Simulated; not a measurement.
# Ho2Te2, a composed functional: a self-consistent calculation at fixed positions

Program: an electronic-structure code (development build), plane waves with its own PAW datasets. The cell matches entry 9008649 of the Crystallography Open Database, at 1.009 times its volume per atom.

## Input

Lengths are in Å, energies in eV and positions fractional. Keys for the starting density, mixing and convergence are left out.

```yaml
crystal:
  lattice:
    - [3.03316072, 3.03316072, 6.06632144]
    - [-3.03316072, 3.03316072, 0.0]
    - [3.03316072, 3.03316072, 0.0]
  atoms:
    - { symbol: Ho, position: [0.0, 0.0, 0.0], spin: 4.0 }
    - { symbol: Ho, position: [0.5, 0.5, 0.0], spin: -4.0 }
    - { symbol: Te, position: [0.0, 0.5, 0.5] }
    - { symbol: Te, position: [0.5, 0.0, 0.5] }
kpoints:
  mp_grid: { grid: [3, 4, 5], shift: [0.0, 0.5, 0.5] }
magnetization:
  spin_polarized: true
scf:
  occupations: { method: fermi_dirac }
hamiltonian:
  pseudopotentials: { kind: paw }
  xc:
    exchange: { pbe: { weight: 1.0, kappa: 0.787, mu: 0.2197 } }
    correlation: { pbe: 1.0 }
basis:
  ecutwfc: 420
```

## Result

- Free energy: -36603.6619 eV per cell, -9150.9155 eV per atom (its zero depends on the PAW datasets)
- Energy extrapolated to zero smearing: -36603.5592 eV per cell
- Valence electrons: 74
- k-points at the start of the run: 16
- Spin: collinear
- Total spin moment of the cell: about 0.0 μB

Electrons near each atom are the smooth valence density's integral over a sphere (radii in Å: Ho 1.40, Te 1.40). The spheres may overlap, only waves up to 11 Å⁻¹ are summed, and the values aren't ionic charges. The spin moments are the program's own, from other spheres that don't overlap.

| Atom | Electrons | Spin moment, μB |
|---|---|---|
| Ho 1 | 18.97 | 3.36 |
| Ho 2 | 18.97 | -3.36 |
| Te 3 | 14.34 | 0.00 |
| Te 4 | 14.34 | 0.00 |

Long-wave Fourier components of the smooth valence density, as its integral over the cell times exp(-iG·r), in electrons:

| h k l | d, Å | Re | Im |
|---|---|---|---|
| 0 0 1 | 3.502 | 8.47 | 0.00 |
| 1 1 0 | 3.502 | 8.46 | 0.00 |
| 1 -1 0 | 3.502 | 8.46 | 0.00 |
| 2 0 1 | 3.502 | 8.47 | 0.00 |
| 1 1 1 | 3.033 | 46.3 | 0.00 |
| 1 -1 1 | 3.033 | 46.3 | 0.00 |
| 2 0 0 | 3.033 | 46.3 | 0.00 |
| 0 2 0 | 2.145 | 33.5 | 0.00 |
| 1 1 -1 | 2.145 | 33.5 | 0.00 |
| 1 -1 -1 | 2.145 | 33.5 | 0.00 |
| 2 0 2 | 2.145 | 33.5 | 0.00 |
| 3 1 1 | 2.145 | 33.5 | 0.00 |
| 3 -1 1 | 2.145 | 33.5 | 0.00 |
| 0 2 1 | 1.829 | 6.38 | 0.00 |

This state isn't known to be the ground state. An open f shell has many self-consistent states, and a run often ends in a higher one.
